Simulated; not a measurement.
# Sb11Zn16Y4, a composed functional: a self-consistent calculation at fixed positions

Program: an electronic-structure code (development build), plane waves with its own PAW datasets. The cell is a crystal's, with a point defect. It was generated, and needn't be a real material.

## Input

Lengths are in Å, energies in eV and positions fractional. Keys for the starting density, mixing and convergence are left out.

```yaml
crystal:
  lattice:
    - [6.871562, -3.821133, 0.014688]
    - [2.308483, 3.852257, -0.009228]
    - [4.604432, -0.049008, 23.567522]
  atoms:
    - { symbol: Sb, position: [0.483505, 0.13039, 0.748806] }
    - { symbol: Sb, position: [0.935555, 0.583204, 0.748405] }
    - { symbol: Sb, position: [0.035746, 0.375008, 0.256326] }
    - { symbol: Sb, position: [0.541432, 0.816109, 0.251947] }
    - { symbol: Sb, position: [0.808536, 0.464586, 0.084172] }
    - { symbol: Sb, position: [0.381109, 0.699333, 0.59538] }
    - { symbol: Sb, position: [0.884498, 0.216946, 0.584344] }
    - { symbol: Sb, position: [0.144274, 0.829612, 0.410418] }
    - { symbol: Sb, position: [0.64032, 0.351445, 0.411928] }
    - { symbol: Sb, position: [0.215038, 0.500315, 0.918479] }
    - { symbol: Sb, position: [0.693982, 0.073583, 0.907711] }
    - { symbol: Zn, position: [0.995163, 0.702995, 0.617069] }
    - { symbol: Zn, position: [0.526717, 0.148974, 0.612147] }
    - { symbol: Zn, position: [0.102246, 0.464649, 0.117999] }
    - { symbol: Zn, position: [0.571246, 0.908852, 0.112635] }
    - { symbol: Zn, position: [0.382012, 0.080642, 0.891858] }
    - { symbol: Zn, position: [0.890788, 0.665184, 0.884383] }
    - { symbol: Zn, position: [0.461594, 0.79573, 0.381904] }
    - { symbol: Zn, position: [0.960572, 0.267495, 0.391266] }
    - { symbol: Zn, position: [0.250165, 0.860208, 0.187603] }
    - { symbol: Zn, position: [0.730417, 0.42862, 0.195079] }
    - { symbol: Zn, position: [0.299112, 0.629218, 0.694724] }
    - { symbol: Zn, position: [0.806261, 0.165247, 0.702051] }
    - { symbol: Zn, position: [0.182976, 0.807377, 0.295195] }
    - { symbol: Zn, position: [0.65045, 0.414805, 0.316597] }
    - { symbol: Zn, position: [0.275378, 0.596792, 0.806361] }
    - { symbol: Zn, position: [0.75508, 0.079641, 0.78979] }
    - { symbol: "Y", position: [0.002111, 0.97981, 0.002796] }
    - { symbol: "Y", position: [0.453209, 0.500483, 0.99581] }
    - { symbol: "Y", position: [0.223785, 0.237558, 0.494582] }
    - { symbol: "Y", position: [0.68921, 0.767124, 0.508755] }
kpoints:
  mp_grid: { grid: [3, 4, 1], shift: [0.0, 0.5, 0.5] }
magnetization:
  spin_polarized: false
scf:
  occupations: { method: gaussian, width: 0.2032 }
  lower_state_search: "off"
hamiltonian:
  pseudopotentials: { kind: paw }
  xc:
    exchange: { pbe: { weight: 1.0, kappa: 0.81, mu: 0.2238 } }
    correlation: lyp
basis:
  ecutwfc: 420
```

## Result

- Free energy: -139866.6894 eV per cell, -4511.8287 eV per atom (its zero depends on the PAW datasets)
- Energy extrapolated to zero smearing: -139866.5187 eV per cell
- Valence electrons: 401
- k-points at the start of the run: 6
- Spin: not polarised

Electrons near each atom are the smooth valence density's integral over a sphere (radii in Å: Sb 1.40, Zn 1.40, Y 1.40). The spheres may overlap, only waves up to 11 Å⁻¹ are summed, and the values aren't ionic charges.

| Atom | Electrons |
|---|---|
| Sb 1 | 13.19 |
| Sb 2 | 13.16 |
| Sb 3 | 13.11 |
| Sb 4 | 13.20 |
| Sb 5 | 13.26 |
| Sb 6 | 13.39 |
| Sb 7 | 13.29 |
| Sb 8 | 13.35 |
| Sb 9 | 13.44 |
| Sb 10 | 13.37 |
| Sb 11 | 13.28 |
| Zn 12 | 11.21 |
| Zn 13 | 11.26 |
| Zn 14 | 11.03 |
| Zn 15 | 10.99 |
| Zn 16 | 11.38 |
| Zn 17 | 11.19 |
| Zn 18 | 11.32 |
| Zn 19 | 11.28 |
| Zn 20 | 11.02 |
| Zn 21 | 11.16 |
| Zn 22 | 11.27 |
| Zn 23 | 11.59 |
| Zn 24 | 11.25 |
| Zn 25 | 11.49 |
| Zn 26 | 11.11 |
| Zn 27 | 11.64 |
| Y 28 | 8.76 |
| Y 29 | 8.76 |
| Y 30 | 8.79 |
| Y 31 | 8.84 |

Long-wave Fourier components of the smooth valence density, as its integral over the cell times exp(-iG·r), in electrons:

| h k l | d, Å | Re | Im |
|---|---|---|---|
| 0 0 1 | 23.564 | -13.1 | 8.88 |
| 0 0 2 | 11.782 | -30.7 | 11.7 |
| 0 0 3 | 7.855 | 7.49 | 9.15 |
| 1 0 1 | 7.756 | 1.07 | 0.30 |
| 1 0 0 | 7.747 | -4.33 | 11.4 |
| 1 0 2 | 7.039 | 15.1 | -8.86 |
| 1 0 -1 | 7.017 | 6.20 | 3.83 |
| 1 0 3 | 6.047 | 18.3 | -8.97 |
| 1 0 -2 | 6.024 | -7.44 | 4.41 |
| 0 0 4 | 5.891 | -31.3 | 12.3 |
| 1 0 4 | 5.123 | 18.5 | -4.46 |
| 1 0 -3 | 5.103 | -17.2 | 3.64 |
| 0 0 5 | 4.713 | 8.43 | 14.6 |
| 0 1 0 | 4.470 | -21.1 | 8.89 |

This state isn't known to be the ground state.
